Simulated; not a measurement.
# Sn2As4Mn2, PBE: a self-consistent calculation at fixed positions

Program: an electronic-structure code (development build), plane waves with its own PAW datasets. The cell is a known structure type with other elements put in, then strained and with its atoms displaced. It was generated, and needn't be a real material.

## Input

Lengths are in Å, energies in eV and positions fractional. Keys for the starting density, mixing and convergence are left out.

```yaml
crystal:
  lattice:
    - [-0.077959, 5.91278, 0.011333]
    - [5.916236, -0.077959, -0.048314]
    - [2.967452, 2.906077, -5.811681]
  atoms:
    - { symbol: Sn, position: [0.477907, 0.575403, 0.998338] }
    - { symbol: Sn, position: [0.249203, 0.762225, 0.489565] }
    - { symbol: As, position: [0.36981, 0.334269, 0.712133] }
    - { symbol: As, position: [0.637473, 0.16302, 0.222594] }
    - { symbol: As, position: [0.870662, 0.915486, 0.713812] }
    - { symbol: As, position: [0.140109, 0.633953, 0.258977] }
    - { symbol: Mn, position: [0.030092, 0.956465, 0.98221] }
    - { symbol: Mn, position: [0.7861, 0.263273, 0.477684] }
kpoints:
  mp_grid: { grid: [4, 4, 3], shift: [0.5, 0.0, 0.5] }
magnetization:
  spin_polarized: false
scf:
  occupations: { method: fermi_dirac }
  lower_state_search: "off"
hamiltonian:
  pseudopotentials: { kind: paw }
  xc: pbe
basis:
  ecutwfc: 420
```

## Result

- Free energy: -39265.5881 eV per cell, -4908.1985 eV per atom (its zero depends on the PAW datasets)
- Energy extrapolated to zero smearing: -39265.3891 eV per cell
- Valence electrons: 118
- k-points at the start of the run: 24
- Spin: not polarised

Electrons near each atom are the smooth valence density's integral over a sphere (radii in Å: Sn 1.40, As 1.40, Mn 1.40). The spheres may overlap, only waves up to 11 Å⁻¹ are summed, and the values aren't ionic charges.

| Atom | Electrons |
|---|---|
| Sn 1 | 12.44 |
| Sn 2 | 12.42 |
| As 3 | 13.99 |
| As 4 | 13.95 |
| As 5 | 14.30 |
| As 6 | 14.59 |
| Mn 7 | 14.25 |
| Mn 8 | 14.46 |

Long-wave Fourier components of the smooth valence density, as its integral over the cell times exp(-iG·r), in electrons:

| h k l | d, Å | Re | Im |
|---|---|---|---|
| 0 0 1 | 5.793 | -4.52 | -1.49 |
| 0 1 1 | 5.303 | 5.03 | 17.0 |
| 1 0 0 | 5.273 | 4.53 | -2.76 |
| 1 0 1 | 5.258 | -2.13 | -2.01 |
| 0 1 0 | 5.233 | 5.07 | 0.82 |
| 1 -1 0 | 4.237 | -3.63 | 0.58 |
| 1 1 1 | 4.127 | 0.70 | -8.90 |
| 1 -1 -1 | 3.443 | 32.4 | -46.6 |
| 1 -1 1 | 3.397 | 29.7 | 44.0 |
| 1 1 2 | 3.376 | 46.3 | -38.7 |
| 1 1 0 | 3.347 | 43.1 | 35.6 |
| 0 1 2 | 3.258 | -3.91 | 6.64 |
| 1 0 -1 | 3.238 | -2.76 | -4.10 |
| 1 0 2 | 3.228 | 5.95 | 4.98 |

This state isn't known to be the ground state.
